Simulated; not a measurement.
# Cs2Sm2Cd2Te6, PBE: a self-consistent calculation at fixed positions

Program: an electronic-structure code (development build), plane waves with its own PAW datasets. The cell is strained, with displaced atoms. It was generated, and needn't be a real material.

## Input

Lengths are in Å, energies in eV and positions fractional. Keys for the starting density, mixing and convergence are left out.

```yaml
crystal:
  lattice:
    - [4.365482, 0.01402, 0.003075]
    - [2.156836, -8.196559, -0.015571]
    - [-0.008043, -0.024221, -11.519575]
  atoms:
    - { symbol: Cs, position: [0.238631, 0.523342, 0.248757] }
    - { symbol: Cs, position: [0.756005, 0.490792, 0.753282] }
    - { symbol: Sm, position: [0.546874, 0.979671, 0.5087] }
    - { symbol: Sm, position: [0.570066, 0.999019, 0.001606] }
    - { symbol: Cd, position: [0.942667, 0.064818, 0.261968] }
    - { symbol: Cd, position: [0.051307, 0.908759, 0.76816] }
    - { symbol: Te, position: [0.554734, 0.881923, 0.236394] }
    - { symbol: Te, position: [0.429665, 0.132231, 0.757219] }
    - { symbol: Te, position: [0.836328, 0.276513, 0.468431] }
    - { symbol: Te, position: [0.111542, 0.74684, 0.9515] }
    - { symbol: Te, position: [0.100049, 0.757831, 0.547336] }
    - { symbol: Te, position: [0.865951, 0.264315, 0.048088] }
kpoints:
  mp_grid: { grid: [4, 3, 2], shift: [0.0, 0.5, 0.5] }
magnetization:
  spin_polarized: false
scf:
  occupations: { method: fermi_dirac }
  lower_state_search: "off"
hamiltonian:
  pseudopotentials: { kind: paw }
  xc: pbe
basis:
  ecutwfc: 420
```

## Result

- Free energy: -86221.0034 eV per cell, -7185.0836 eV per atom (its zero depends on the PAW datasets)
- Energy extrapolated to zero smearing: -86220.1736 eV per cell
- Valence electrons: 186
- k-points at the start of the run: 12
- Spin: not polarised

Electrons near each atom are the smooth valence density's integral over a sphere (radii in Å: Cs 1.40, Sm 1.40, Cd 1.40, Te 1.40). The spheres may overlap, only waves up to 11 Å⁻¹ are summed, and the values aren't ionic charges.

| Atom | Electrons |
|---|---|
| Cs 1 | 6.70 |
| Cs 2 | 6.70 |
| Sm 3 | 13.77 |
| Sm 4 | 13.81 |
| Cd 5 | 18.83 |
| Cd 6 | 18.91 |
| Te 7 | 14.33 |
| Te 8 | 14.23 |
| Te 9 | 14.11 |
| Te 10 | 14.32 |
| Te 11 | 14.29 |
| Te 12 | 14.17 |

Long-wave Fourier components of the smooth valence density, as the integral over the cell of the density times exp(-iG·r), in electrons:

| h k l | d, Å | Re | Im |
|---|---|---|---|
| 0 0 1 | 11.520 | 2.59 | 2.15 |
| 0 1 0 | 8.203 | 64.1 | 4.54 |
| 0 1 1 | 6.695 | -9.17 | -0.22 |
| 0 1 -1 | 6.669 | 13.0 | 1.35 |
| 0 0 2 | 5.760 | -1.87 | 1.71 |
| 0 1 2 | 4.723 | -15.4 | 0.93 |
| 0 1 -2 | 4.705 | -13.3 | -3.65 |
| 1 0 0 | 4.225 | 20.8 | 12.1 |
| 1 1 0 | 4.212 | 20.9 | 11.9 |
| 0 2 0 | 4.102 | 2.11 | 11.7 |
| 1 0 -1 | 3.970 | -18.0 | -3.25 |
| 1 0 1 | 3.964 | 19.4 | 0.46 |
| 1 1 -1 | 3.956 | 12.6 | 3.39 |
| 1 1 1 | 3.955 | -14.7 | 1.18 |

This state isn't known to be the ground state. Spin polarisation was switched off, and a magnetic state may lie much lower.
